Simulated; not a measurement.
# Cu2Ge2, PBEsol +U with spin-orbit coupling: a self-consistent calculation at fixed positions

Program: an electronic-structure code (development build), plane waves with its own PAW datasets. The cell is a known structure type with other elements put in, then strained and with its atoms displaced. It was generated, and needn't be a real material.

## Input

Lengths are in Å, energies in eV and positions fractional. Keys for the starting density, mixing and convergence are left out.

```yaml
crystal:
  lattice:
    - [3.836958, -0.037335, 0.059318]
    - [-1.950812, 3.290854, -0.08641]
    - [0.072002, -0.079544, 4.703053]
  atoms:
    - { symbol: Cu, position: [0.002281, 0.985009, 0.993094], spin: 1, spin_axis: [0.01531, -0.01691, 0.99974] }
    - { symbol: Cu, position: [0.085672, 0.032675, 0.515617], spin: 1, spin_axis: [0.01531, -0.01691, 0.99974] }
    - { symbol: Ge, position: [0.327026, 0.640303, 0.246051] }
    - { symbol: Ge, position: [0.741553, 0.346528, 0.808984] }
kpoints:
  mp_grid: { grid: [6, 6, 4], shift: [0.5, 0.0, 0.5] }
magnetization:
  noncollinear: true
  spin_orbit: true
scf:
  occupations: { method: gaussian, width: 0.2068 }
hamiltonian:
  pseudopotentials: { kind: paw_fr }
  xc: pbesol
  hubbard:
    projectors: all-electron-ortho-atomic
    sites: [{ species: Cu, l: d, u_eff: 4.48 }]
basis:
  ecutwfc: 420
```

## Result

- Free energy: -21683.6660 eV per cell, -5420.9165 eV per atom (its zero depends on the PAW datasets)
- Energy extrapolated to zero smearing: -21683.6509 eV per cell
- Valence electrons: 66
- k-points at the start of the run: 144
- Spin: spinor wavefunctions, with every site's spin moment under 0.01 μB

Electrons near each atom are the smooth valence density's integral over a sphere (radii in Å: Cu 1.40, Ge 1.40). The spheres may overlap, only waves up to 11 Å⁻¹ are summed, and the values aren't ionic charges.

| Atom | Electrons |
|---|---|
| Cu 1 | 19.30 |
| Cu 2 | 18.95 |
| Ge 3 | 13.01 |
| Ge 4 | 13.15 |

Eigenvalues of the Hubbard occupation matrices (spin and orbital together):

- Cu 1 3d: 0.95 0.95 0.96 0.96 0.98 0.98 0.99 0.99 0.99 0.99
- Cu 2 3d: 0.96 0.96 0.97 0.97 0.98 0.98 0.99 0.99 0.99 0.99

Long-wave Fourier components of the smooth valence density, as its integral over the cell times exp(-iG·r), in electrons:

| h k l | d, Å | Re | Im |
|---|---|---|---|
| 0 0 1 | 4.699 | 4.59 | 1.61 |
| 1 -1 0 | 3.336 | 17.6 | -3.48 |
| 1 0 0 | 3.281 | 22.9 | -6.84 |
| 0 1 0 | 3.270 | 17.7 | -2.17 |
| 1 -1 1 | 2.778 | 12.3 | -0.07 |
| 0 1 -1 | 2.728 | -15.9 | -1.28 |
| 1 0 1 | 2.702 | -14.0 | 15.5 |
| 1 0 -1 | 2.679 | 17.3 | 4.43 |
| 1 -1 -1 | 2.666 | -15.8 | 2.46 |
| 0 1 1 | 2.643 | 12.2 | 4.44 |
| 0 0 2 | 2.350 | 10.9 | 3.81 |
| 1 -1 2 | 1.962 | 31.1 | -12.9 |
| 0 1 -2 | 1.940 | 25.4 | 1.33 |
| 1 0 2 | 1.919 | 17.6 | -5.58 |

This state isn't known to be the ground state.
